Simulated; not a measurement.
# ZrY2Cl6, r2SCAN: a self-consistent calculation at fixed positions

Program: an electronic-structure code (development build), plane waves with its own PAW datasets. The cell is a known structure type with other elements put in, at an estimated volume. It was generated, and needn't be a real material.

## Input

Lengths are in Å, energies in eV and positions fractional. Keys for the starting density, mixing and convergence are left out.

```yaml
crystal:
  lattice:
    - [0.0, 5.071239, 5.071239]
    - [5.071239, 0.0, 5.071239]
    - [5.071239, 5.071239, 0.0]
  atoms:
    - { symbol: Zr, position: [0.0, 0.0, 0.0] }
    - { symbol: "Y", position: [0.25, 0.25, 0.25] }
    - { symbol: "Y", position: [0.75, 0.75, 0.75] }
    - { symbol: Cl, position: [0.765, 0.235, 0.235] }
    - { symbol: Cl, position: [0.235, 0.765, 0.235] }
    - { symbol: Cl, position: [0.235, 0.765, 0.765] }
    - { symbol: Cl, position: [0.765, 0.235, 0.765] }
    - { symbol: Cl, position: [0.235, 0.235, 0.765] }
    - { symbol: Cl, position: [0.765, 0.765, 0.235] }
kpoints:
  mp_grid: { grid: [3, 3, 3], shift: [0.0, 0.0, 0.0] }
magnetization:
  spin_polarized: false
scf:
  occupations: { method: fermi_dirac }
  lower_state_search: "off"
hamiltonian:
  pseudopotentials: { kind: paw }
  xc: r2scan
basis:
  ecutwfc: 500
```

## Result

- Free energy: -18426.9332 eV per cell, -2047.4370 eV per atom (its zero depends on the PAW datasets)
- Energy extrapolated to zero smearing: -18426.7461 eV per cell
- Valence electrons: 76
- k-points at the start of the run: 4
- Spin: not polarised

Electrons near each atom are the smooth valence density's integral over a sphere (radii in Å: Zr 1.40, Y 1.40, Cl 1.28). The spheres may overlap, only waves up to 11 Å⁻¹ are summed, and the values aren't ionic charges.

| Atom | Electrons |
|---|---|
| Zr 1 | 10.43 |
| Y 2 | 8.63 |
| Y 3 | 8.63 |
| Cl 4 | 6.28 |
| Cl 5 | 6.28 |
| Cl 6 | 6.28 |
| Cl 7 | 6.28 |
| Cl 8 | 6.28 |
| Cl 9 | 6.28 |

Long-wave Fourier components of the smooth valence density, as its integral over the cell times exp(-iG·r), in electrons:

| h k l | d, Å | Re | Im |
|---|---|---|---|
| 0 0 1 | 5.856 | 12.8 | 0.00 |
| 0 1 0 | 5.856 | 12.8 | 0.00 |
| 1 0 0 | 5.856 | 12.8 | 0.00 |
| 1 1 1 | 5.856 | 12.8 | 0.00 |
| 0 1 1 | 5.071 | 4.65 | 0.00 |
| 1 0 1 | 5.071 | 4.65 | 0.00 |
| 1 1 0 | 5.071 | 4.65 | 0.00 |
| 0 1 -1 | 3.586 | 11.0 | 0.00 |
| 1 0 -1 | 3.586 | 11.0 | 0.00 |
| 1 1 2 | 3.586 | 11.0 | 0.00 |
| 1 2 1 | 3.586 | 11.0 | 0.00 |
| 1 -1 0 | 3.586 | 11.0 | 0.00 |
| 2 1 1 | 3.586 | 11.0 | 0.00 |
| 0 1 2 | 3.058 | 5.35 | 0.00 |

This state isn't known to be the ground state.
